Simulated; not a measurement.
# TiO2H2, a composed functional: a self-consistent calculation at fixed positions

Program: an electronic-structure code (development build), plane waves with its own PAW datasets. The cell is a known structure type with other elements put in, at an estimated volume. It was generated, and needn't be a real material.

## Input

Lengths are in Å, energies in eV and positions fractional. Keys for the starting density, mixing and convergence are left out.

```yaml
crystal:
  lattice:
    - [3.12620078, 0.0, 0.0]
    - [-1.56310039, 2.70737091, 0.0]
    - [0.0, 0.0, 4.74590643]
  atoms:
    - { symbol: Ti, position: [0.0, 0.0, 0.0], spin: 1.0 }
    - { symbol: O, position: [0.3333, 0.6667, 0.7813], spin: 0.0 }
    - { symbol: O, position: [0.6667, 0.3333, 0.2187], spin: 0.0 }
    - { symbol: H, position: [0.3616, 0.6384, 0.5839], spin: 0.0 }
    - { symbol: H, position: [0.6384, 0.3616, 0.4161], spin: 0.0 }
kpoints:
  mp_grid: { grid: [4, 4, 2], shift: [0, 0, 0] }
magnetization:
  spin_polarized: true
scf:
  occupations: { method: methfessel_paxton, width: 0.0171 }
hamiltonian:
  pseudopotentials: { kind: paw }
  xc:
    exchange: hjs_pbesol
    correlation: pbesol
    exx: { coeff: 0.253, omega: 0.197 }
basis:
  ecutwfc: 420
```

## Result

The hybrid ran on the mesh above. Its free energy and density were then corrected to a 7×7×4 mesh, by adding the change that a PBEsol run showed between the two meshes.

- Free energy: -3640.2081 eV per cell, -728.0416 eV per atom (its zero depends on the PAW datasets)
- Valence electrons: 26
- k-points at the start of the run: 14
- Spin: collinear
- Total spin moment of the cell: about 2.0 μB

Electrons near each atom are the smooth valence density's integral over a sphere (radii in Å: Ti 1.40, O 0.95, H 0.66). The spheres may overlap, only waves up to 11 Å⁻¹ are summed, and the values aren't ionic charges. The spin moments are the program's own, from other spheres that don't overlap.

| Atom | Electrons | Spin moment, μB |
|---|---|---|
| Ti 1 | 11.51 | 1.25 |
| O 2 | 5.98 | 0.00 |
| O 3 | 5.98 | 0.00 |
| H 4 | 1.11 | 0.01 |
| H 5 | 1.11 | 0.01 |

Long-wave Fourier components of the smooth valence density, as its integral over the cell times exp(-iG·r), in electrons:

| h k l | d, Å | Re | Im |
|---|---|---|---|
| 0 0 1 | 4.746 | 10.4 | 0.00 |
| 0 1 0 | 2.707 | 2.04 | 0.00 |
| 1 0 0 | 2.707 | 2.04 | 0.00 |
| 1 -1 0 | 2.707 | 2.52 | 0.00 |
| 0 0 2 | 2.373 | -0.74 | 0.00 |
| 1 0 1 | 2.352 | 12.3 | 0.00 |
| 1 0 -1 | 2.352 | -1.01 | 0.00 |
| 0 1 1 | 2.352 | -1.01 | 0.00 |
| 0 1 -1 | 2.352 | 12.3 | 0.00 |
| 1 -1 1 | 2.352 | -1.25 | 0.00 |
| 1 -1 -1 | 2.352 | 12.1 | 0.00 |
| 0 1 2 | 1.784 | 5.02 | 0.00 |
| 0 1 -2 | 1.784 | 7.72 | 0.00 |
| 1 0 2 | 1.784 | 7.72 | 0.00 |

This state isn't known to be the ground state.
